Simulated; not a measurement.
# La3Ga, r2SCAN: a self-consistent calculation at fixed positions

Program: an electronic-structure code (development build), plane waves with its own PAW datasets. The cell is strained, with displaced atoms. It was generated, and needn't be a real material.

## Input

Lengths are in Å, energies in eV and positions fractional. Keys for the starting density, mixing and convergence are left out.

```yaml
crystal:
  lattice:
    - [5.775124, 0.000995, -0.040003]
    - [0.000995, 5.72821, 0.031138]
    - [-0.040003, 0.031138, 5.773715]
  atoms:
    - { symbol: La, position: [0.962711, 0.503701, 0.46318] }
    - { symbol: La, position: [0.492507, 0.010808, 0.457592] }
    - { symbol: La, position: [0.458884, 0.509225, 0.023295] }
    - { symbol: Ga, position: [0.047588, 0.986058, 0.005837] }
kpoints:
  mp_grid: { grid: [3, 3, 3], shift: [0.0, 0.5, 0.5] }
magnetization:
  spin_polarized: false
scf:
  occupations: { method: gaussian, width: 0.0135 }
  lower_state_search: "off"
hamiltonian:
  pseudopotentials: { kind: paw }
  xc: r2scan
basis:
  ecutwfc: 500
```

## Result

- Free energy: -22582.9714 eV per cell, -5645.7428 eV per atom (its zero depends on the PAW datasets)
- Energy extrapolated to zero smearing: -22582.9704 eV per cell
- Valence electrons: 46
- k-points at the start of the run: 14
- Spin: not polarised

Electrons near each atom are the smooth valence density's integral over a sphere (radii in Å: La 1.40, Ga 1.40). The spheres may overlap, only waves up to 11 Å⁻¹ are summed, and the values aren't ionic charges.

| Atom | Electrons |
|---|---|
| La 1 | 8.08 |
| La 2 | 8.10 |
| La 3 | 8.09 |
| Ga 4 | 11.59 |

Long-wave Fourier components of the smooth valence density, as its integral over the cell times exp(-iG·r), in electrons:

| h k l | d, Å | Re | Im |
|---|---|---|---|
| 1 0 0 | 5.775 | 3.26 | -4.01 |
| 0 0 1 | 5.773 | 4.10 | -5.62 |
| 0 1 0 | 5.728 | 3.64 | 1.13 |
| 1 0 -1 | 4.111 | 4.66 | -6.41 |
| 0 1 1 | 4.088 | 4.73 | 1.82 |
| 1 1 0 | 4.068 | 4.47 | -2.16 |
| 1 -1 0 | 4.066 | 3.86 | -4.32 |
| 1 0 1 | 4.055 | 4.54 | -4.86 |
| 0 1 -1 | 4.044 | 4.80 | 1.19 |
| 1 -1 -1 | 3.352 | 22.3 | -1.76 |
| 1 1 -1 | 3.328 | 22.6 | -1.45 |
| 1 1 1 | 3.322 | 22.3 | 0.97 |
| 1 -1 1 | 3.297 | 21.2 | 0.69 |
| 2 0 0 | 2.887 | 17.3 | -1.20 |

This state isn't known to be the ground state.
